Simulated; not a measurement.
# Ce2Rh4, a composed functional: a self-consistent calculation at fixed positions

Program: an electronic-structure code (development build), plane waves with its own PAW datasets. The cell is a known structure type with other elements put in, then strained and with its atoms displaced. It was generated, and needn't be a real material.

## Input

Lengths are in Å, energies in eV and positions fractional. Keys for the starting density, mixing and convergence are left out.

```yaml
crystal:
  lattice:
    - [0.037782, 3.851086, 3.815645]
    - [3.886642, 0.044301, 3.809126]
    - [3.909187, 3.867113, 0.021755]
  atoms:
    - { symbol: Ce, position: [0.990154, 0.99962, 0.005442] }
    - { symbol: Ce, position: [0.27515, 0.23084, 0.234219] }
    - { symbol: Rh, position: [0.631982, 0.62593, 0.622764] }
    - { symbol: Rh, position: [0.122459, 0.643437, 0.607907] }
    - { symbol: Rh, position: [0.623755, 0.632897, 0.108495] }
    - { symbol: Rh, position: [0.623969, 0.124898, 0.621936] }
kpoints:
  mp_grid: { grid: [4, 4, 4], shift: [0.0, 0.0, 0.0] }
magnetization:
  spin_polarized: false
scf:
  occupations: { method: fermi_dirac }
  lower_state_search: "off"
hamiltonian:
  pseudopotentials: { kind: paw }
  xc: { exchange: { b88: 0.18, rpbe: 0.82 }, correlation: pbe }
basis:
  ecutwfc: 420
```

## Result

- Free energy: -38828.8827 eV per cell, -6471.4804 eV per atom (its zero depends on the PAW datasets)
- Energy extrapolated to zero smearing: -38828.7116 eV per cell
- Valence electrons: 92
- k-points at the start of the run: 36
- Spin: not polarised

Electrons near each atom are the smooth valence density's integral over a sphere (radii in Å: Ce 1.40, Rh 1.40). The spheres may overlap, only waves up to 11 Å⁻¹ are summed, and the values aren't ionic charges.

| Atom | Electrons |
|---|---|
| Ce 1 | 9.43 |
| Ce 2 | 9.43 |
| Rh 3 | 16.30 |
| Rh 4 | 16.30 |
| Rh 5 | 16.31 |
| Rh 6 | 16.31 |

Long-wave Fourier components of the smooth valence density, as its integral over the cell times exp(-iG·r), in electrons:

| h k l | d, Å | Re | Im |
|---|---|---|---|
| 1 1 1 | 4.472 | -11.0 | -12.9 |
| 0 0 1 | 4.438 | -11.4 | 11.2 |
| 1 0 0 | 4.415 | -12.6 | 12.8 |
| 0 1 0 | 4.404 | -9.17 | 13.5 |
| 0 1 1 | 3.879 | -0.79 | -1.68 |
| 1 0 1 | 3.837 | -3.03 | 0.41 |
| 1 1 0 | 3.801 | 0.01 | 0.63 |
| 1 1 2 | 2.749 | 7.64 | 0.76 |
| 1 2 1 | 2.720 | 7.35 | 0.01 |
| 2 1 1 | 2.710 | 7.34 | 1.53 |
| 1 0 -1 | 2.710 | 7.30 | 0.56 |
| 1 -1 0 | 2.707 | 7.26 | -1.98 |
| 0 1 -1 | 2.691 | 7.16 | -0.45 |
| 1 2 2 | 2.346 | 15.9 | -13.5 |

This state isn't known to be the ground state.
